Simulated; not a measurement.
# N4Ni4Li4, PBE: a self-consistent calculation at fixed positions

Program: an electronic-structure code (development build), plane waves with its own PAW datasets. The cell is a slab in vacuum. It was generated, and needn't be a real material.

## Input

Lengths are in Å, energies in eV and positions fractional. Keys for the starting density, mixing and convergence are left out.

```yaml
crystal:
  lattice:
    - [3.368409, 0.0, 0.0]
    - [1.701088, -2.959841, 0.0]
    - [0.0, 0.0, 21.814541]
  atoms:
    - { symbol: "N", position: [0.139974, 0.220723, 0.065895] }
    - { symbol: "N", position: [0.467371, 0.61412, 0.191452] }
    - { symbol: "N", position: [0.890274, 0.844008, 0.314906] }
    - { symbol: "N", position: [0.294187, 0.174362, 0.442091] }
    - { symbol: Ni, position: [0.856144, 0.903891, 0.031671] }
    - { symbol: Ni, position: [0.134241, 0.141971, 0.164631] }
    - { symbol: Ni, position: [0.487343, 0.536346, 0.281326] }
    - { symbol: Ni, position: [0.819861, 0.917522, 0.419609] }
    - { symbol: Li, position: [0.491066, 0.457026, 0.085411] }
    - { symbol: Li, position: [0.74657, 0.939109, 0.231774] }
    - { symbol: Li, position: [0.167164, 0.215898, 0.352025] }
    - { symbol: Li, position: [0.495234, 0.616766, 0.481307] }
kpoints:
  mp_grid: { grid: [6, 6, 1], shift: [0.5, 0.0, 0.0] }
magnetization:
  spin_polarized: false
scf:
  occupations: { method: fermi_dirac }
  lower_state_search: "off"
hamiltonian:
  pseudopotentials: { kind: paw }
  xc: pbe
basis:
  ecutwfc: 420
```

## Result

- Free energy: -25709.9265 eV per cell, -2142.4939 eV per atom (its zero depends on the PAW datasets)
- Energy extrapolated to zero smearing: -25709.7762 eV per cell
- Valence electrons: 104
- k-points at the start of the run: 18
- Spin: not polarised

Electrons near each atom are the smooth valence density's integral over a sphere (radii in Å: N 1.02, Ni 1.38, Li 1.40). The spheres may overlap, only waves up to 11 Å⁻¹ are summed, and the values aren't ionic charges.

| Atom | Electrons |
|---|---|
| N 1 | 4.75 |
| N 2 | 4.95 |
| N 3 | 4.78 |
| N 4 | 5.01 |
| Ni 5 | 17.56 |
| Ni 6 | 18.21 |
| Ni 7 | 18.05 |
| Ni 8 | 18.40 |
| Li 9 | 4.38 |
| Li 10 | 4.36 |
| Li 11 | 3.79 |
| Li 12 | 3.38 |

Long-wave Fourier components of the smooth valence density, as its integral over the cell times exp(-iG·r), in electrons:

| h k l | d, Å | Re | Im |
|---|---|---|---|
| 0 0 1 | 21.814 | 5.45 | -65.3 |
| 0 0 2 | 10.907 | 1.44 | -0.36 |
| 0 0 3 | 7.271 | 4.18 | -20.1 |
| 0 0 4 | 5.454 | 8.30 | 4.00 |
| 0 0 5 | 4.363 | 11.7 | -23.6 |
| 0 0 6 | 3.636 | -0.74 | 1.81 |
| 0 0 7 | 3.116 | 29.0 | -25.6 |
| 0 1 0 | 2.960 | 18.7 | 5.07 |
| 1 1 0 | 2.935 | 9.00 | 9.98 |
| 0 1 1 | 2.933 | 4.76 | -8.71 |
| 0 1 -1 | 2.933 | 4.66 | -1.84 |
| 1 0 0 | 2.920 | 7.20 | 7.33 |
| 1 1 1 | 2.909 | -1.68 | -16.2 |
| 1 1 -1 | 2.909 | 4.33 | 4.47 |

This state isn't known to be the ground state.
